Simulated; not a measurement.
# Bi2K2S8B2, PBE: a self-consistent calculation at fixed positions

Program: an electronic-structure code (development build), plane waves with its own PAW datasets. The cell is a known structure type with other elements put in, then strained and with its atoms displaced. It was generated, and needn't be a real material.

## Input

Lengths are in Å, energies in eV and positions fractional. Keys for the starting density, mixing and convergence are left out.

```yaml
crystal:
  lattice:
    - [0.065058, 6.193154, -0.033912]
    - [7.535633, -3.018511, -0.061126]
    - [1.61258, 0.056043, -7.689795]
  atoms:
    - { symbol: Bi, position: [0.428353, 0.894596, 0.25843] }
    - { symbol: Bi, position: [0.552809, 0.086224, 0.731715] }
    - { symbol: K, position: [0.836935, 0.625471, 0.693233] }
    - { symbol: K, position: [0.193023, 0.367104, 0.313206] }
    - { symbol: S, position: [0.308769, 0.670698, 0.55529] }
    - { symbol: S, position: [0.63645, 0.308975, 0.441694] }
    - { symbol: S, position: [0.990547, 0.939127, 0.313691] }
    - { symbol: S, position: [0.019332, 0.078182, 0.66969] }
    - { symbol: S, position: [0.576022, 0.698024, 0.074643] }
    - { symbol: S, position: [0.89726, 0.260059, 0.933862] }
    - { symbol: S, position: [0.386708, 0.289453, 0.909804] }
    - { symbol: S, position: [0.089764, 0.724471, 0.076175] }
    - { symbol: B, position: [0.924233, 0.787118, 0.166879] }
    - { symbol: B, position: [0.119945, 0.197237, 0.850387] }
kpoints:
  mp_grid: { grid: [3, 3, 3], shift: [0.0, 0.0, 0.5] }
magnetization:
  spin_polarized: false
scf:
  occupations: { method: fermi_dirac }
  lower_state_search: "off"
hamiltonian:
  pseudopotentials: { kind: paw }
  xc: pbe
basis:
  ecutwfc: 420
```

## Result

- Free energy: -35401.2634 eV per cell, -2528.6617 eV per atom (its zero depends on the PAW datasets)
- Energy extrapolated to zero smearing: -35401.0742 eV per cell
- Valence electrons: 102
- k-points at the start of the run: 14
- Spin: not polarised

Electrons near each atom are the smooth valence density's integral over a sphere (radii in Å: Bi 1.40, K 1.40, S 1.32, B 1.15). The spheres may overlap, only waves up to 11 Å⁻¹ are summed, and the values aren't ionic charges.

| Atom | Electrons |
|---|---|
| Bi 1 | 12.67 |
| Bi 2 | 12.64 |
| K 3 | 7.83 |
| K 4 | 7.84 |
| S 5 | 5.15 |
| S 6 | 5.15 |
| S 7 | 5.43 |
| S 8 | 5.35 |
| S 9 | 5.18 |
| S 10 | 5.42 |
| S 11 | 5.56 |
| S 12 | 5.80 |
| B 13 | 3.59 |
| B 14 | 3.56 |

Long-wave Fourier components of the smooth valence density, as its integral over the cell times exp(-iG·r), in electrons:

| h k l | d, Å | Re | Im |
|---|---|---|---|
| 0 0 1 | 7.672 | -1.19 | -0.31 |
| 0 1 0 | 7.390 | 13.0 | 0.13 |
| 0 1 1 | 6.007 | 16.6 | 1.37 |
| 1 0 0 | 5.748 | -7.48 | -4.22 |
| 1 -1 0 | 5.674 | -10.1 | -0.95 |
| 0 1 -1 | 4.829 | -15.5 | 0.62 |
| 1 0 1 | 4.821 | -12.2 | 0.86 |
| 1 -1 -1 | 4.731 | -5.33 | 1.70 |
| 1 -1 1 | 4.411 | 12.0 | 0.10 |
| 1 0 -1 | 4.407 | 15.6 | 0.32 |
| 1 1 0 | 3.890 | -8.55 | 0.83 |
| 0 0 2 | 3.836 | -20.1 | -0.99 |
| 1 -2 0 | 3.822 | -15.3 | 3.75 |
| 0 1 2 | 3.751 | 2.80 | -2.04 |

This state isn't known to be the ground state.
